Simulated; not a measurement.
# Pt4Zn2Cd2Ca2H2Br2, r2SCAN: a self-consistent calculation at fixed positions

Program: an electronic-structure code (development build), plane waves with its own PAW datasets. The cell is a stack of two films. It was generated, and needn't be a real material.

## Input

Lengths are in Å, energies in eV and positions fractional. Keys for the starting density, mixing and convergence are left out.

```yaml
crystal:
  lattice:
    - [3.398212, -0.028045, 0.029698]
    - [-0.028045, 3.383627, -0.012955]
    - [0.189074, -0.082477, 21.589759]
  atoms:
    - { symbol: Pt, position: [0.746409, 0.056394, 0.209008] }
    - { symbol: Pt, position: [0.758121, 0.090962, 0.47185] }
    - { symbol: Pt, position: [0.815931, 0.007302, 0.104482] }
    - { symbol: Pt, position: [0.810465, 0.026755, 0.359996] }
    - { symbol: Zn, position: [0.297165, 0.572309, 0.155109] }
    - { symbol: Zn, position: [0.197421, 0.564432, 0.40698] }
    - { symbol: Cd, position: [0.29927, 0.552931, 0.038402] }
    - { symbol: Cd, position: [0.285346, 0.533213, 0.285818] }
    - { symbol: Ca, position: [0.232747, 0.007886, 0.603918] }
    - { symbol: Ca, position: [0.722682, 0.495725, 0.952611] }
    - { symbol: H, position: [0.29063, 0.509683, 0.547461] }
    - { symbol: H, position: [0.776765, 0.989652, 0.546401] }
    - { symbol: Br, position: [0.24249, 0.016702, 0.866117] }
    - { symbol: Br, position: [0.771191, 0.563786, 0.704569] }
kpoints:
  mp_grid: { grid: [5, 5, 1], shift: [0.0, 0.5, 0.5] }
magnetization:
  spin_polarized: false
scf:
  occupations: { method: gaussian, width: 0.0755 }
  lower_state_search: "off"
hamiltonian:
  pseudopotentials: { kind: paw }
  xc: r2scan
basis:
  ecutwfc: 500
```

## Result

- Free energy: -82598.5378 eV per cell, -5899.8956 eV per atom (its zero depends on the PAW datasets)
- Energy extrapolated to zero smearing: -82598.5208 eV per cell
- Valence electrons: 172
- k-points at the start of the run: 13
- Spin: not polarised

Electrons near each atom are the smooth valence density's integral over a sphere (radii in Å: Pt 1.40, Zn 1.40, Cd 1.40, Ca 1.40, H 0.66, Br 1.40). The spheres may overlap, only waves up to 11 Å⁻¹ are summed, and the values aren't ionic charges.

| Atom | Electrons |
|---|---|
| Pt 1 | 17.31 |
| Pt 2 | 17.08 |
| Pt 3 | 17.43 |
| Pt 4 | 17.24 |
| Zn 5 | 11.72 |
| Zn 6 | 11.66 |
| Cd 7 | 19.18 |
| Cd 8 | 18.87 |
| Ca 9 | 8.53 |
| Ca 10 | 8.72 |
| H 11 | 0.64 |
| H 12 | 0.76 |
| Br 13 | 6.12 |
| Br 14 | 6.06 |

Long-wave Fourier components of the smooth valence density, as its integral over the cell times exp(-iG·r), in electrons:

| h k l | d, Å | Re | Im |
|---|---|---|---|
| 0 0 1 | 21.587 | 3.65 | -64.2 |
| 0 0 2 | 10.793 | 7.84 | -4.86 |
| 0 0 3 | 7.196 | 6.09 | -15.0 |
| 0 0 4 | 5.397 | -8.31 | 2.06 |
| 0 0 5 | 4.317 | -1.91 | -9.34 |
| 0 0 6 | 3.598 | -2.37 | -1.39 |
| 1 0 0 | 3.397 | 2.63 | 1.13 |
| 0 1 0 | 3.383 | 1.39 | 2.61 |
| 1 0 1 | 3.365 | -7.16 | -8.65 |
| 1 0 -1 | 3.347 | -10.1 | -6.84 |
| 0 1 -1 | 3.346 | -21.6 | 8.18 |
| 0 1 1 | 3.339 | -18.8 | 9.16 |
| 1 0 2 | 3.257 | -1.76 | 7.09 |
| 0 1 -2 | 3.235 | -4.18 | 4.08 |

This state isn't known to be the ground state.
